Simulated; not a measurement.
# CsFe2Sb2, PBE: a self-consistent calculation at fixed positions

Program: an electronic-structure code (development build), plane waves with its own PAW datasets. The cell is strained, with displaced atoms. It was generated, and needn't be a real material.

## Input

Lengths are in Å, energies in eV and positions fractional. Keys for the starting density, mixing and convergence are left out.

```yaml
crystal:
  lattice:
    - [0.05794, 4.03084, -0.075358]
    - [4.065755, 0.05794, 0.008043]
    - [2.0472, 2.181634, -7.800915]
  atoms:
    - { symbol: Cs, position: [0.045367, 0.005018, 0.012882] }
    - { symbol: Fe, position: [0.729482, 0.216565, 0.509753] }
    - { symbol: Fe, position: [0.275043, 0.778354, 0.487311] }
    - { symbol: Sb, position: [0.379376, 0.337883, 0.239351] }
    - { symbol: Sb, position: [0.649594, 0.666581, 0.729102] }
kpoints:
  mp_grid: { grid: [5, 5, 3], shift: [0.5, 0.5, 0.0] }
magnetization:
  spin_polarized: false
scf:
  occupations: { method: fermi_dirac }
  lower_state_search: "off"
hamiltonian:
  pseudopotentials: { kind: paw }
  xc: pbe
basis:
  ecutwfc: 420
```

## Result

- Free energy: -27598.1673 eV per cell, -5519.6335 eV per atom (its zero depends on the PAW datasets)
- Energy extrapolated to zero smearing: -27598.0204 eV per cell
- Valence electrons: 71
- k-points at the start of the run: 38
- Spin: not polarised

Electrons near each atom are the smooth valence density's integral over a sphere (radii in Å: Cs 1.40, Fe 1.40, Sb 1.40). The spheres may overlap, only waves up to 11 Å⁻¹ are summed, and the values aren't ionic charges.

| Atom | Electrons |
|---|---|
| Cs 1 | 6.77 |
| Fe 2 | 15.37 |
| Fe 3 | 15.35 |
| Sb 4 | 13.13 |
| Sb 5 | 13.17 |

Long-wave Fourier components of the smooth valence density, as its integral over the cell times exp(-iG·r), in electrons:

| h k l | d, Å | Re | Im |
|---|---|---|---|
| 0 0 1 | 7.763 | -23.7 | -0.97 |
| 0 1 0 | 3.937 | -1.39 | 0.09 |
| 1 0 1 | 3.934 | -9.53 | -1.78 |
| 0 1 1 | 3.928 | -16.7 | -2.13 |
| 0 0 2 | 3.882 | 9.06 | -4.45 |
| 1 0 0 | 3.865 | -13.4 | 0.07 |
| 1 0 2 | 3.236 | 16.2 | -0.05 |
| 0 1 -1 | 3.204 | 13.2 | -1.73 |
| 0 1 2 | 3.189 | 14.8 | 1.33 |
| 1 0 -1 | 3.124 | 21.9 | -3.43 |
| 1 1 1 | 2.903 | -2.33 | -1.42 |
| 1 -1 0 | 2.821 | -2.86 | -1.26 |
| 1 1 2 | 2.740 | 27.4 | -0.29 |
| 1 1 0 | 2.699 | 17.5 | -0.18 |

This state isn't known to be the ground state.
